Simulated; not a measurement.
# Ba2S4, revPBE: a self-consistent calculation at fixed positions

Program: an electronic-structure code (development build), plane waves with its own PAW datasets. The cell is a known structure type with other elements put in, then strained and with its atoms displaced. It was generated, and needn't be a real material.

## Input

Lengths are in Å, energies in eV and positions fractional. Keys for the starting density, mixing and convergence are left out.

```yaml
crystal:
  lattice:
    - [0.001808, 4.920021, -0.004459]
    - [4.888638, 0.001808, 0.007856]
    - [2.433054, 2.467821, -7.591641]
  atoms:
    - { symbol: Ba, position: [0.016931, 0.01155, 0.991262] }
    - { symbol: Ba, position: [0.721984, 0.228705, 0.517754] }
    - { symbol: S, position: [0.390579, 0.367916, 0.187187] }
    - { symbol: S, position: [0.191693, 0.663602, 0.644649] }
    - { symbol: S, position: [0.318611, 0.863948, 0.332662] }
    - { symbol: S, position: [0.621799, 0.544724, 0.830329] }
kpoints:
  mp_grid: { grid: [4, 4, 3], shift: [0.0, 0.0, 0.5] }
magnetization:
  spin_polarized: false
scf:
  occupations: { method: fermi_dirac, width: 0.0332 }
  lower_state_search: "off"
hamiltonian:
  pseudopotentials: { kind: paw }
  xc: revpbe
basis:
  ecutwfc: 420
```

## Result

- Free energy: -15536.2580 eV per cell, -2589.3763 eV per atom (its zero depends on the PAW datasets)
- Energy extrapolated to zero smearing: -15536.2520 eV per cell
- Valence electrons: 44
- k-points at the start of the run: 26
- Spin: not polarised

Electrons near each atom are the smooth valence density's integral over a sphere (radii in Å: Ba 1.40, S 1.32). The spheres may overlap, only waves up to 11 Å⁻¹ are summed, and the values aren't ionic charges.

| Atom | Electrons |
|---|---|
| Ba 1 | 7.29 |
| Ba 2 | 7.30 |
| S 3 | 5.15 |
| S 4 | 5.17 |
| S 5 | 5.19 |
| S 6 | 5.13 |

Long-wave Fourier components of the smooth valence density, as its integral over the cell times exp(-iG·r), in electrons:

| h k l | d, Å | Re | Im |
|---|---|---|---|
| 0 0 1 | 7.593 | -1.24 | 0.75 |
| 1 0 1 | 4.683 | -1.96 | 1.67 |
| 1 0 0 | 4.678 | -1.91 | -2.43 |
| 0 1 0 | 4.658 | 0.11 | -1.39 |
| 0 1 1 | 4.649 | -1.53 | -3.95 |
| 0 0 2 | 3.797 | 2.24 | -0.45 |
| 1 0 2 | 3.531 | 4.23 | 4.46 |
| 1 0 -1 | 3.525 | 7.59 | -3.58 |
| 0 1 -1 | 3.522 | 4.02 | 4.23 |
| 0 1 2 | 3.511 | 4.78 | -2.61 |
| 1 1 1 | 3.469 | -0.07 | 0.08 |
| 1 -1 0 | 3.466 | -0.16 | -2.64 |
| 1 -1 1 | 3.158 | 12.5 | -1.14 |
| 1 1 0 | 3.157 | 11.7 | 0.50 |

This state isn't known to be the ground state.
